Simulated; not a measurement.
# Sn2Er2Pd4, PBE +U: a self-consistent calculation at fixed positions

Program: an electronic-structure code (development build), plane waves with its own PAW datasets. The cell is strained, with displaced atoms. It was generated, and needn't be a real material.

## Input

Lengths are in Å, energies in eV and positions fractional. Keys for the starting density, mixing and convergence are left out.

```yaml
crystal:
  lattice:
    - [-3.42414, 6.734694, 3.50677]
    - [3.395176, 0.061609, 3.354586]
    - [3.408991, 3.335875, 0.047795]
  atoms:
    - { symbol: Sn, position: [0.25341, 0.662426, 0.508813] }
    - { symbol: Sn, position: [0.757342, 0.264949, 0.477306] }
    - { symbol: Er, position: [0.958648, 0.019241, 0.038549], spin: 3.0 }
    - { symbol: Er, position: [0.506306, 0.440714, 0.048392], spin: -3.0 }
    - { symbol: Pd, position: [0.118093, 0.382825, 0.221089], spin: 1.0 }
    - { symbol: Pd, position: [0.620223, 0.873508, 0.26788], spin: -1.0 }
    - { symbol: Pd, position: [0.388524, 0.112741, 0.717197], spin: 1.0 }
    - { symbol: Pd, position: [0.877797, 0.601402, 0.764731], spin: -1.0 }
kpoints:
  mp_grid: { grid: [3, 5, 5], shift: [0.5, 0.0, 0.5] }
magnetization:
  spin_polarized: true
scf:
  occupations: { method: fermi_dirac }
hamiltonian:
  pseudopotentials: { kind: paw }
  xc: pbe
  hubbard:
    projectors: all-electron-ortho-atomic
    sites: [{ species: Er, l: f, u_eff: 4.41 }]
basis:
  ecutwfc: 420
```

## Result

- Free energy: -64118.2165 eV per cell, -8014.7771 eV per atom (its zero depends on the PAW datasets)
- Energy extrapolated to zero smearing: -64118.1309 eV per cell
- Valence electrons: 144
- k-points at the start of the run: 38
- Spin: collinear
- Total spin moment of the cell: about 0.0 μB

Electrons near each atom are the smooth valence density's integral over a sphere (radii in Å: Sn 1.40, Er 1.40, Pd 1.40). The spheres may overlap, only waves up to 11 Å⁻¹ are summed, and the values aren't ionic charges. The spin moments are the program's own, from other spheres that don't overlap.

| Atom | Electrons | Spin moment, μB |
|---|---|---|
| Sn 1 | 12.31 | 0.00 |
| Sn 2 | 12.39 | 0.00 |
| Er 3 | 20.05 | 2.94 |
| Er 4 | 20.02 | -2.95 |
| Pd 5 | 17.31 | 0.00 |
| Pd 6 | 17.43 | 0.00 |
| Pd 7 | 17.36 | 0.00 |
| Pd 8 | 17.44 | 0.00 |

Long-wave Fourier components of the smooth valence density, as the integral over the cell of the density times exp(-iG·r), in electrons:

| h k l | d, Å | Re | Im |
|---|---|---|---|
| 1 0 0 | 7.903 | -0.95 | 7.03 |
| 0 1 1 | 4.103 | -1.69 | -6.54 |
| 0 1 0 | 4.012 | -6.36 | -9.87 |
| 1 0 1 | 3.996 | 8.25 | 5.50 |
| 2 0 0 | 3.952 | 16.2 | 8.21 |
| 1 1 1 | 3.929 | 16.4 | -5.76 |
| 0 0 1 | 3.854 | 11.8 | -9.85 |
| 1 -1 0 | 3.833 | 6.42 | 4.65 |
| 1 -1 -1 | 3.409 | -5.27 | 7.11 |
| 1 1 0 | 3.367 | -4.22 | 8.50 |
| 2 0 1 | 3.334 | -3.20 | -3.52 |
| 2 1 1 | 3.129 | -7.40 | 2.86 |
| 1 0 -1 | 3.100 | 2.65 | 3.77 |
| 2 -1 0 | 3.071 | 3.04 | 14.7 |

This state isn't known to be the ground state. An open f shell has many self-consistent states, and a run often ends in a higher one.
